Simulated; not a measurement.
# Pd3S8P2, PBE: a self-consistent calculation at fixed positions

Program: an electronic-structure code (development build), plane waves with its own PAW datasets. The cell matches entry 1527147 of the Crystallography Open Database, at 1.016 times its volume per atom.

## Input

Lengths are in Å, energies in eV and positions fractional. Keys for the starting density, mixing and convergence are left out.

```yaml
crystal:
  lattice:
    - [6.873473, 0.0, 0.0]
    - [-3.436736, 5.952602, 0.0]
    - [0.0, 0.0, 7.278682]
  atoms:
    - { symbol: Pd, position: [0.5, 0.0, 0.0] }
    - { symbol: Pd, position: [0.0, 0.5, 0.0] }
    - { symbol: Pd, position: [0.5, 0.5, 0.0] }
    - { symbol: S, position: [0.174, 0.826, 0.177] }
    - { symbol: S, position: [0.174, 0.348, 0.177] }
    - { symbol: S, position: [0.652, 0.826, 0.177] }
    - { symbol: S, position: [0.826, 0.174, 0.823] }
    - { symbol: S, position: [0.348, 0.174, 0.823] }
    - { symbol: S, position: [0.826, 0.652, 0.823] }
    - { symbol: P, position: [0.3333, 0.6667, 0.3] }
    - { symbol: P, position: [0.6667, 0.3333, 0.7] }
    - { symbol: S, position: [0.3333, 0.6667, 0.58] }
    - { symbol: S, position: [0.6667, 0.3333, 0.42] }
kpoints:
  mp_grid: { grid: [3, 3, 3], shift: [0.0, 0.0, 0.5] }
magnetization:
  spin_polarized: false
scf:
  occupations: { method: fermi_dirac }
  lower_state_search: "off"
hamiltonian:
  pseudopotentials: { kind: paw }
  xc: pbe
basis:
  ecutwfc: 420
```

## Result

- Free energy: -29649.7836 eV per cell, -2280.7526 eV per atom (its zero depends on the PAW datasets)
- Energy extrapolated to zero smearing: -29649.7824 eV per cell
- Valence electrons: 112
- k-points at the start of the run: 10
- Spin: not polarised

Electrons near each atom are the smooth valence density's integral over a sphere (radii in Å: Pd 1.40, S 1.32, P 1.39). The spheres may overlap, only waves up to 11 Å⁻¹ are summed, and the values aren't ionic charges.

| Atom | Electrons |
|---|---|
| Pd 1 | 17.56 |
| Pd 2 | 17.56 |
| Pd 3 | 17.56 |
| S 4 | 5.52 |
| S 5 | 5.52 |
| S 6 | 5.52 |
| S 7 | 5.52 |
| S 8 | 5.52 |
| S 9 | 5.52 |
| P 10 | 5.44 |
| P 11 | 5.44 |
| S 12 | 5.32 |
| S 13 | 5.32 |

Long-wave Fourier components of the smooth valence density, as its integral over the cell times exp(-iG·r), in electrons:

| h k l | d, Å | Re | Im |
|---|---|---|---|
| 0 0 1 | 7.279 | 51.4 | 0.00 |
| 0 1 0 | 5.953 | -21.3 | 0.00 |
| 1 0 0 | 5.953 | -21.3 | 0.00 |
| 1 -1 0 | 5.953 | -21.3 | 0.00 |
| 0 1 1 | 4.608 | -0.28 | 0.00 |
| 0 1 -1 | 4.608 | -17.5 | 0.00 |
| 1 0 1 | 4.608 | -17.5 | 0.00 |
| 1 0 -1 | 4.608 | -0.28 | 0.00 |
| 1 -1 1 | 4.608 | -0.28 | 0.00 |
| 1 -1 -1 | 4.608 | -17.5 | 0.00 |
| 0 0 2 | 3.639 | 27.6 | 0.00 |
| 1 1 0 | 3.437 | -8.38 | 0.00 |
| 1 -2 0 | 3.437 | -8.38 | 0.00 |
| 2 -1 0 | 3.437 | -8.38 | 0.00 |

This state isn't known to be the ground state.
